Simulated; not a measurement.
# Zn2P2EuLu3SiGa2Mn3, PBE: a self-consistent calculation at fixed positions

Program: an electronic-structure code (development build), plane waves with its own PAW datasets. The cell is a stack of two films. It was generated, and needn't be a real material.

## Input

Lengths are in Å, energies in eV and positions fractional. Keys for the starting density, mixing and convergence are left out.

```yaml
crystal:
  lattice:
    - [7.46907, 0.026672, 0.00177]
    - [0.539837, 4.081083, 0.001532]
    - [0.002341, 0.00341, 9.917039]
  atoms:
    - { symbol: Zn, position: [0.211925, 0.237233, 0.03419] }
    - { symbol: Zn, position: [0.863424, 0.441418, 0.153784] }
    - { symbol: P, position: [0.703576, 0.02637, 0.245226] }
    - { symbol: P, position: [0.148601, 0.288556, 0.297953] }
    - { symbol: Eu, position: [0.413847, 0.643833, 0.275696] }
    - { symbol: Lu, position: [0.744267, 0.636034, 0.644561] }
    - { symbol: Lu, position: [0.268473, 0.693862, 0.57532] }
    - { symbol: Lu, position: [0.105153, 0.702902, 0.882209] }
    - { symbol: Si, position: [0.543843, 0.684156, 0.886178] }
    - { symbol: Ga, position: [0.565671, 0.142719, 0.524871] }
    - { symbol: Ga, position: [0.053591, 0.147887, 0.730025] }
    - { symbol: Mn, position: [0.905177, 0.182264, 0.468035] }
    - { symbol: Mn, position: [0.419557, 0.145934, 0.773688] }
    - { symbol: Mn, position: [0.773856, 0.164846, 0.894373] }
kpoints:
  mp_grid: { grid: [3, 5, 2], shift: [0.5, 0.5, 0.0] }
magnetization:
  spin_polarized: false
scf:
  occupations: { method: fermi_dirac }
  lower_state_search: "off"
hamiltonian:
  pseudopotentials: { kind: paw }
  xc: pbe
basis:
  ecutwfc: 420
```

## Result

- Free energy: -81001.6246 eV per cell, -5785.8303 eV per atom (its zero depends on the PAW datasets)
- Energy extrapolated to zero smearing: -81000.9246 eV per cell
- Valence electrons: 201
- k-points at the start of the run: 16
- Spin: not polarised

Electrons near each atom are the smooth valence density's integral over a sphere (radii in Å: Zn 1.40, P 1.39, Eu 1.40, Lu 1.40, Si 1.40, Ga 1.40, Mn 1.40). The spheres may overlap, only waves up to 11 Å⁻¹ are summed, and the values aren't ionic charges.

| Atom | Electrons |
|---|---|
| Zn 1 | 11.21 |
| Zn 2 | 11.11 |
| P 3 | 4.31 |
| P 4 | 4.43 |
| Eu 5 | 14.77 |
| Lu 6 | 22.96 |
| Lu 7 | 22.84 |
| Lu 8 | 23.11 |
| Si 9 | 3.24 |
| Ga 10 | 12.15 |
| Ga 11 | 12.40 |
| Mn 12 | 14.18 |
| Mn 13 | 14.40 |
| Mn 14 | 14.15 |

Long-wave Fourier components of the smooth valence density, as its integral over the cell times exp(-iG·r), in electrons:

| h k l | d, Å | Re | Im |
|---|---|---|---|
| 0 0 1 | 9.917 | -16.1 | 46.3 |
| 1 0 0 | 7.401 | 11.7 | -6.88 |
| 1 0 1 | 5.933 | 21.5 | 0.46 |
| 1 0 -1 | 5.930 | 17.4 | -18.3 |
| 0 0 2 | 4.958 | -1.45 | -6.88 |
| 1 0 2 | 4.120 | 19.5 | 8.94 |
| 1 0 -2 | 4.119 | 0.82 | -11.6 |
| 0 1 0 | 4.079 | -8.62 | -0.25 |
| 1 1 0 | 3.795 | 18.1 | -3.59 |
| 0 1 1 | 3.773 | -9.16 | -0.36 |
| 0 1 -1 | 3.772 | 9.51 | -23.7 |
| 2 0 0 | 3.700 | -24.5 | 4.96 |
| 1 1 1 | 3.545 | -27.5 | 6.30 |
| 1 1 -1 | 3.543 | -1.62 | 14.8 |

This state isn't known to be the ground state.
